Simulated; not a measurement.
# SrTe6B2Be, HSE06: a self-consistent calculation at fixed positions

Program: an electronic-structure code (development build), plane waves with its own PAW datasets. The cell is a known structure type with other elements put in, at an estimated volume. It was generated, and needn't be a real material.

## Input

Lengths are in Å, energies in eV and positions fractional. Keys for the starting density, mixing and convergence are left out.

```yaml
crystal:
  lattice:
    - [3.27202, 5.667302, 0.0]
    - [-3.27202, 5.667302, 0.0]
    - [-3.27202, 1.889096, 7.402711]
  atoms:
    - { symbol: Sr, position: [0.0, 0.0, 0.0] }
    - { symbol: Te, position: [0.46, 0.213, 0.738] }
    - { symbol: Te, position: [0.327, 0.722, 0.738] }
    - { symbol: Te, position: [0.951, 0.589, 0.738] }
    - { symbol: Te, position: [0.54, 0.787, 0.262] }
    - { symbol: Te, position: [0.673, 0.278, 0.262] }
    - { symbol: Te, position: [0.049, 0.411, 0.262] }
    - { symbol: B, position: [0.262, 0.476, 0.786] }
    - { symbol: B, position: [0.738, 0.524, 0.214] }
    - { symbol: Be, position: [0.5, 0.0, 0.5] }
kpoints:
  mp_grid: { grid: [2, 2, 2], shift: [0, 0, 0] }
magnetization:
  spin_polarized: false
scf:
  occupations: { method: fermi_dirac, width: 0.1009 }
hamiltonian:
  pseudopotentials: { kind: paw }
  xc: hse06
basis:
  ecutwfc: 420
```

## Result

The hybrid ran on the mesh above. Its free energy and density were then corrected to a 4×4×3 mesh, by adding the change that a PBE run showed between the two meshes.

- Free energy: -45843.8412 eV per cell, -4584.3841 eV per atom (its zero depends on the PAW datasets)
- Valence electrons: 114
- k-points at the start of the run: 4
- Spin: not polarised

Electrons near each atom are the smooth valence density's integral over a sphere (radii in Å: Sr 1.40, Te 1.40, B 1.15, Be 1.31). The spheres may overlap, only waves up to 11 Å⁻¹ are summed, and the values aren't ionic charges.

| Atom | Electrons |
|---|---|
| Sr 1 | 7.96 |
| Te 2 | 14.59 |
| Te 3 | 14.59 |
| Te 4 | 14.59 |
| Te 5 | 14.59 |
| Te 6 | 14.59 |
| Te 7 | 14.59 |
| B 8 | 4.58 |
| B 9 | 4.58 |
| Be 10 | 1.31 |

Long-wave Fourier components of the smooth valence density, as its integral over the cell times exp(-iG·r), in electrons:

| h k l | d, Å | Re | Im |
|---|---|---|---|
| 0 0 1 | 7.403 | 1.51 | 0.00 |
| 1 0 0 | 5.491 | -7.02 | 0.00 |
| 1 1 0 | 5.491 | -7.02 | 0.00 |
| 0 1 1 | 5.491 | -7.02 | 0.00 |
| 1 0 -1 | 5.048 | -16.8 | 0.00 |
| 1 1 1 | 5.048 | -16.8 | 0.00 |
| 0 1 0 | 5.048 | -16.8 | 0.00 |
| 1 0 1 | 3.966 | 30.4 | 0.00 |
| 1 1 -1 | 3.966 | 30.4 | 0.00 |
| 0 1 2 | 3.966 | 30.4 | 0.00 |
| 0 0 2 | 3.701 | -62.5 | 0.00 |
| 1 0 -2 | 3.496 | 16.1 | 0.00 |
| 1 1 2 | 3.496 | 16.1 | 0.00 |
| 0 1 -1 | 3.496 | 16.1 | 0.00 |

This state isn't known to be the ground state.
